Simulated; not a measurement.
# HgSnCu2S4, PBE: a self-consistent calculation at fixed positions

Program: an electronic-structure code (development build), plane waves with its own PAW datasets. The cell is strained, with displaced atoms. It was generated, and needn't be a real material.

## Input

Lengths are in Å, energies in eV and positions fractional. Keys for the starting density, mixing and convergence are left out.

```yaml
crystal:
  lattice:
    - [-0.006879, 5.65666, -0.024664]
    - [5.581759, -0.006879, 0.035957]
    - [2.752448, 2.848892, -5.444794]
  atoms:
    - { symbol: Hg, position: [0.951066, 0.000662, 0.05293] }
    - { symbol: Sn, position: [0.515151, 0.500813, 0.038562] }
    - { symbol: Cu, position: [0.3028, 0.665062, 0.526739] }
    - { symbol: Cu, position: [0.789875, 0.305581, 0.493539] }
    - { symbol: S, position: [0.676562, 0.584092, 0.243692] }
    - { symbol: S, position: [0.428241, 0.919978, 0.698085] }
    - { symbol: S, position: [0.122084, 0.053441, 0.251566] }
    - { symbol: S, position: [0.902704, 0.399137, 0.744837] }
kpoints:
  mp_grid: { grid: [4, 4, 4], shift: [0.0, 0.5, 0.5] }
magnetization:
  spin_polarized: false
scf:
  occupations: { method: fermi_dirac }
  lower_state_search: "off"
hamiltonian:
  pseudopotentials: { kind: paw }
  xc: pbe
basis:
  ecutwfc: 420
```

## Result

- Free energy: -36694.9271 eV per cell, -4586.8659 eV per atom (its zero depends on the PAW datasets)
- Energy extrapolated to zero smearing: -36694.9099 eV per cell
- Valence electrons: 96
- k-points at the start of the run: 32
- Spin: not polarised

Electrons near each atom are the smooth valence density's integral over a sphere (radii in Å: Hg 1.40, Sn 1.40, Cu 1.40, S 1.32). The spheres may overlap, only waves up to 11 Å⁻¹ are summed, and the values aren't ionic charges.

| Atom | Electrons |
|---|---|
| Hg 1 | 19.07 |
| Sn 2 | 12.38 |
| Cu 3 | 18.52 |
| Cu 4 | 18.68 |
| S 5 | 5.87 |
| S 6 | 5.21 |
| S 7 | 5.62 |
| S 8 | 5.50 |

Long-wave Fourier components of the smooth valence density, as its integral over the cell times exp(-iG·r), in electrons:

| h k l | d, Å | Re | Im |
|---|---|---|---|
| 0 0 1 | 5.450 | -8.78 | -6.22 |
| 1 0 1 | 5.039 | 12.0 | 0.76 |
| 1 0 0 | 5.003 | 4.32 | 7.88 |
| 0 1 0 | 4.994 | -8.20 | -1.04 |
| 0 1 1 | 4.942 | 16.1 | -3.23 |
| 1 -1 0 | 3.978 | -3.46 | 11.0 |
| 1 1 1 | 3.968 | -5.56 | 0.51 |
| 1 -1 1 | 3.237 | 41.9 | -25.0 |
| 1 1 0 | 3.212 | 46.6 | -13.1 |
| 1 1 2 | 3.203 | 46.5 | -7.41 |
| 1 -1 -1 | 3.190 | 49.2 | 10.9 |
| 1 0 2 | 3.069 | -3.00 | 3.32 |
| 0 1 -1 | 3.063 | 17.4 | 4.32 |
| 1 0 -1 | 3.045 | 0.68 | 7.95 |

This state isn't known to be the ground state.
